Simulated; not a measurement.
# Br6C2H2, PBE: a self-consistent calculation at fixed positions

Program: an electronic-structure code (development build), plane waves with its own PAW datasets. The cell is strained, with displaced atoms. It was generated, and needn't be a real material.

## Input

Lengths are in Å, energies in eV and positions fractional. Keys for the starting density, mixing and convergence are left out.

```yaml
crystal:
  lattice:
    - [6.098007, -0.002674, -0.026056]
    - [-3.051319, 5.534655, 0.075023]
    - [-0.02952, 0.081102, 7.55999]
  atoms:
    - { symbol: Br, position: [0.6926, 0.633569, 0.00148] }
    - { symbol: Br, position: [0.052079, 0.686598, 0.499731] }
    - { symbol: Br, position: [0.365144, 0.053647, 0.002552] }
    - { symbol: Br, position: [0.305725, 0.36262, 0.501688] }
    - { symbol: Br, position: [0.941291, 0.310756, 0.999744] }
    - { symbol: Br, position: [0.632278, 0.941228, 0.501171] }
    - { symbol: C, position: [0.667105, 0.33296, 0.079601] }
    - { symbol: C, position: [0.332659, 0.667188, 0.578959] }
    - { symbol: H, position: [0.666242, 0.334973, 0.231138] }
    - { symbol: H, position: [0.335833, 0.668158, 0.731556] }
kpoints:
  mp_grid: { grid: [4, 3, 3], shift: [0.0, 0.5, 0.5] }
magnetization:
  spin_polarized: false
scf:
  occupations: { method: fermi_dirac }
  lower_state_search: "off"
hamiltonian:
  pseudopotentials: { kind: paw }
  xc: pbe
basis:
  ecutwfc: 420
```

## Result

- Free energy: -17231.7933 eV per cell, -1723.1793 eV per atom (its zero depends on the PAW datasets)
- Energy extrapolated to zero smearing: -17231.7933 eV per cell
- Valence electrons: 52
- k-points at the start of the run: 19
- Spin: not polarised

Electrons near each atom are the smooth valence density's integral over a sphere (radii in Å: Br 1.40, C 1.06, H 0.66). The spheres may overlap, only waves up to 11 Å⁻¹ are summed, and the values aren't ionic charges.

| Atom | Electrons |
|---|---|
| Br 1 | 6.21 |
| Br 2 | 6.26 |
| Br 3 | 6.18 |
| Br 4 | 6.16 |
| Br 5 | 6.28 |
| Br 6 | 6.22 |
| C 7 | 4.11 |
| C 8 | 4.08 |
| H 9 | 0.80 |
| H 10 | 0.79 |

Long-wave Fourier components of the smooth valence density, as its integral over the cell times exp(-iG·r), in electrons:

| h k l | d, Å | Re | Im |
|---|---|---|---|
| 0 0 1 | 7.558 | 0.00 | -0.06 |
| 0 1 0 | 5.532 | -5.18 | 0.05 |
| 1 -1 0 | 5.342 | -5.21 | -0.14 |
| 1 0 0 | 5.339 | -4.86 | 0.12 |
| 0 1 1 | 4.512 | -3.62 | -9.58 |
| 0 1 -1 | 4.418 | 3.67 | -9.40 |
| 1 -1 -1 | 4.399 | 3.63 | -9.64 |
| 1 0 1 | 4.368 | 3.58 | 9.52 |
| 1 0 -1 | 4.354 | -3.69 | 9.45 |
| 1 -1 1 | 4.327 | -3.93 | -9.48 |
| 0 0 2 | 3.779 | 24.9 | -5.48 |
| 1 -2 0 | 3.157 | -2.39 | 0.10 |
| 1 1 0 | 3.155 | -2.79 | -0.21 |
| 0 1 2 | 3.153 | -1.31 | 1.99 |

This state isn't known to be the ground state.
